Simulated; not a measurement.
# Ga2Mo2AuCBr4O2, r2SCAN: a self-consistent calculation at fixed positions

Program: an electronic-structure code (development build), plane waves with its own PAW datasets. The cell is a stack of two films. It was generated, and needn't be a real material.

## Input

Lengths are in Å, energies in eV and positions fractional. Keys for the starting density, mixing and convergence are left out.

```yaml
crystal:
  lattice:
    - [4.414782, -0.007847, -0.01313]
    - [-0.007171, 4.01307, 0.051208]
    - [-0.036353, 0.155136, 11.886899]
  atoms:
    - { symbol: Ga, position: [0.766073, 0.490393, 0.092] }
    - { symbol: Ga, position: [0.226915, 0.521328, 0.118758] }
    - { symbol: Mo, position: [0.466666, 0.019505, 0.110044] }
    - { symbol: Mo, position: [0.488348, 0.48018, 0.317144] }
    - { symbol: Au, position: [0.966181, 0.018517, 0.312396] }
    - { symbol: C, position: [0.478477, 0.018418, 0.316909] }
    - { symbol: Br, position: [0.820208, 0.418897, 0.631115] }
    - { symbol: Br, position: [0.286707, 0.927667, 0.505806] }
    - { symbol: O, position: [0.269257, 0.472413, 0.547577] }
    - { symbol: O, position: [0.820809, 0.927231, 0.570326] }
    - { symbol: Br, position: [0.275711, 0.431746, 0.732691] }
    - { symbol: Br, position: [0.767875, 0.894164, 0.918568] }
kpoints:
  mp_grid: { grid: [4, 5, 2], shift: [0.5, 0.5, 0.5] }
magnetization:
  spin_polarized: false
scf:
  occupations: { method: fermi_dirac }
  lower_state_search: "off"
hamiltonian:
  pseudopotentials: { kind: paw }
  xc: r2scan
basis:
  ecutwfc: 500
```

## Result

- Free energy: -43219.7771 eV per cell, -3601.6481 eV per atom (its zero depends on the PAW datasets)
- Energy extrapolated to zero smearing: -43219.6458 eV per cell
- Valence electrons: 117
- k-points at the start of the run: 20
- Spin: not polarised

Electrons near each atom are the smooth valence density's integral over a sphere (radii in Å: Ga 1.40, Mo 1.40, Au 1.40, C 1.06, Br 1.40, O 0.95). The spheres may overlap, only waves up to 11 Å⁻¹ are summed, and the values aren't ionic charges.

| Atom | Electrons |
|---|---|
| Ga 1 | 12.77 |
| Ga 2 | 13.11 |
| Mo 3 | 12.98 |
| Mo 4 | 12.93 |
| Au 5 | 17.96 |
| C 6 | 4.04 |
| Br 7 | 6.18 |
| Br 8 | 6.33 |
| O 9 | 5.63 |
| O 10 | 5.50 |
| Br 11 | 6.16 |
| Br 12 | 6.10 |

Long-wave Fourier components of the smooth valence density, as its integral over the cell times exp(-iG·r), in electrons:

| h k l | d, Å | Re | Im |
|---|---|---|---|
| 0 0 1 | 11.884 | -0.81 | -37.6 |
| 0 0 2 | 5.942 | -3.61 | -20.3 |
| 1 0 0 | 4.415 | -4.01 | -0.81 |
| 1 0 -1 | 4.146 | -4.99 | 0.30 |
| 1 0 1 | 4.130 | -8.71 | 10.0 |
| 0 1 0 | 4.012 | -4.26 | -1.69 |
| 0 0 3 | 3.961 | 8.44 | -5.55 |
| 0 1 1 | 3.831 | -10.9 | -2.62 |
| 0 1 -1 | 3.772 | -6.79 | 5.68 |
| 1 0 -2 | 3.554 | 2.32 | -2.54 |
| 1 0 2 | 3.534 | -5.85 | 6.96 |
| 0 1 2 | 3.365 | -2.28 | 25.8 |
| 0 1 -2 | 3.286 | -1.25 | -13.1 |
| 1 -1 0 | 2.974 | 9.45 | 7.68 |

This state isn't known to be the ground state.
